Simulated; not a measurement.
# Ca2Cl2F2, r2SCAN: a self-consistent calculation at fixed positions

Program: an electronic-structure code (development build), plane waves with its own PAW datasets. The cell matches entry 9011173 of the Crystallography Open Database, at 0.994 times its volume per atom.

## Input

Lengths are in Å, energies in eV and positions fractional. Keys for the starting density, mixing and convergence are left out.

```yaml
crystal:
  lattice:
    - [3.886273, 0.0, 0.0]
    - [0.0, 3.886273, 0.0]
    - [0.0, 0.0, 6.80447]
  atoms:
    - { symbol: Ca, position: [0.25, 0.25, 0.1962] }
    - { symbol: Ca, position: [0.75, 0.75, 0.8038] }
    - { symbol: Cl, position: [0.25, 0.25, 0.6432] }
    - { symbol: Cl, position: [0.75, 0.75, 0.3568] }
    - { symbol: F, position: [0.75, 0.25, 0.0] }
    - { symbol: F, position: [0.25, 0.75, 0.0] }
kpoints:
  mp_grid: { grid: [5, 5, 3], shift: [0.0, 0.0, 0.0] }
magnetization:
  spin_polarized: false
scf:
  occupations: { method: fermi_dirac }
  lower_state_search: "off"
hamiltonian:
  pseudopotentials: { kind: paw }
  xc: r2scan
basis:
  ecutwfc: 500
```

## Result

- Free energy: -7445.2112 eV per cell, -1240.8685 eV per atom (its zero depends on the PAW datasets)
- Energy extrapolated to zero smearing: -7445.2112 eV per cell
- Valence electrons: 48
- k-points at the start of the run: 12
- Spin: not polarised

Electrons near each atom are the smooth valence density's integral over a sphere (radii in Å: Ca 1.40, Cl 1.28, F 0.96). The spheres may overlap, only waves up to 11 Å⁻¹ are summed, and the values aren't ionic charges.

| Atom | Electrons |
|---|---|
| Ca 1 | 8.39 |
| Ca 2 | 8.39 |
| Cl 3 | 6.29 |
| Cl 4 | 6.29 |
| F 5 | 6.77 |
| F 6 | 6.77 |

Long-wave Fourier components of the smooth valence density, as its integral over the cell times exp(-iG·r), in electrons:

| h k l | d, Å | Re | Im |
|---|---|---|---|
| 0 0 1 | 6.804 | 11.5 | 0.00 |
| 0 0 2 | 3.402 | 0.29 | 0.00 |
| 0 1 1 | 3.375 | -5.04 | 0.00 |
| 0 1 -1 | 3.375 | 5.04 | 0.00 |
| 1 0 1 | 3.375 | -5.04 | 0.00 |
| 1 0 -1 | 3.375 | 5.04 | 0.00 |
| 1 1 0 | 2.748 | -6.01 | 0.00 |
| 1 -1 0 | 2.748 | 6.01 | 0.00 |
| 0 1 2 | 2.560 | -11.4 | 0.00 |
| 0 1 -2 | 2.560 | 11.4 | 0.00 |
| 1 0 2 | 2.560 | -11.4 | 0.00 |
| 1 0 -2 | 2.560 | 11.4 | 0.00 |
| 1 1 1 | 2.548 | 10.2 | 0.00 |
| 1 1 -1 | 2.548 | 10.2 | 0.00 |

This state isn't known to be the ground state.
